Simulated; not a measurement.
# Na4Sr2Sc8, PBE: a self-consistent calculation at fixed positions

Program: an electronic-structure code (development build), plane waves with its own PAW datasets. The cell is a known structure type with other elements put in, at an estimated volume. It was generated, and needn't be a real material.

## Input

Lengths are in Å, energies in eV and positions fractional. Keys for the starting density, mixing and convergence are left out.

```yaml
crystal:
  lattice:
    - [0.0, 6.379655, 0.0]
    - [9.049974, -3.189827, 0.0]
    - [0.434802, 0.0, -6.320993]
  atoms:
    - { symbol: Na, position: [0.1994, 0.5962, 0.1999] }
    - { symbol: Na, position: [0.6032, 0.4038, 0.3001] }
    - { symbol: Na, position: [0.8006, 0.4038, 0.8001] }
    - { symbol: Na, position: [0.3968, 0.5962, 0.6999] }
    - { symbol: Sr, position: [0.7786, 0.0, 0.75] }
    - { symbol: Sr, position: [0.2214, 0.0, 0.25] }
    - { symbol: Sc, position: [0.21534, 0.8451, 0.77201] }
    - { symbol: Sc, position: [0.37024, 0.1549, 0.72799] }
    - { symbol: Sc, position: [0.78466, 0.1549, 0.22799] }
    - { symbol: Sc, position: [0.62976, 0.8451, 0.27201] }
    - { symbol: Sc, position: [0.82875, 0.69582, 0.01422] }
    - { symbol: Sc, position: [0.13293, 0.30418, 0.48578] }
    - { symbol: Sc, position: [0.17125, 0.30418, 0.98578] }
    - { symbol: Sc, position: [0.86707, 0.69582, 0.51422] }
kpoints:
  mp_grid: { grid: [3, 2, 3], shift: [0.5, 0.5, 0.0] }
magnetization:
  spin_polarized: false
scf:
  occupations: { method: methfessel_paxton, width: 0.1196 }
  lower_state_search: "off"
hamiltonian:
  pseudopotentials: { kind: paw }
  xc: pbe
basis:
  ecutwfc: 420
```

## Result

- Free energy: -30110.4689 eV per cell, -2150.7478 eV per atom (its zero depends on the PAW datasets)
- Energy extrapolated to zero smearing: -30110.4696 eV per cell
- Valence electrons: 144
- k-points at the start of the run: 9
- Spin: not polarised

Electrons near each atom are the smooth valence density's integral over a sphere (radii in Å: Na 1.40, Sr 1.40, Sc 1.40). The spheres may overlap, only waves up to 11 Å⁻¹ are summed, and the values aren't ionic charges.

| Atom | Electrons |
|---|---|
| Na 1 | 8.42 |
| Na 2 | 8.42 |
| Na 3 | 8.42 |
| Na 4 | 8.42 |
| Sr 5 | 8.16 |
| Sr 6 | 8.16 |
| Sc 7 | 9.60 |
| Sc 8 | 9.60 |
| Sc 9 | 9.60 |
| Sc 10 | 9.60 |
| Sc 11 | 9.58 |
| Sc 12 | 9.58 |
| Sc 13 | 9.58 |
| Sc 14 | 9.58 |

Long-wave Fourier components of the smooth valence density, as its integral over the cell times exp(-iG·r), in electrons:

| h k l | d, Å | Re | Im |
|---|---|---|---|
| 0 1 0 | 9.029 | -0.87 | 0.00 |
| 1 0 0 | 6.015 | 7.68 | 0.00 |
| 1 -1 0 | 6.015 | 7.68 | 0.00 |
| 0 2 0 | 4.514 | -13.7 | 0.00 |
| 1 0 1 | 4.408 | 13.9 | 0.00 |
| 1 -1 -1 | 4.408 | -13.9 | 0.00 |
| 1 1 0 | 4.378 | -10.3 | 0.00 |
| 1 -2 0 | 4.378 | -10.3 | 0.00 |
| 1 0 -1 | 4.309 | -5.61 | 0.00 |
| 1 -1 1 | 4.309 | 5.63 | 0.00 |
| 1 1 1 | 3.686 | 3.55 | 0.00 |
| 1 -2 -1 | 3.686 | -3.56 | 0.00 |
| 1 1 -1 | 3.518 | -4.42 | 0.00 |
| 1 -2 1 | 3.518 | 4.44 | 0.00 |

This state isn't known to be the ground state.
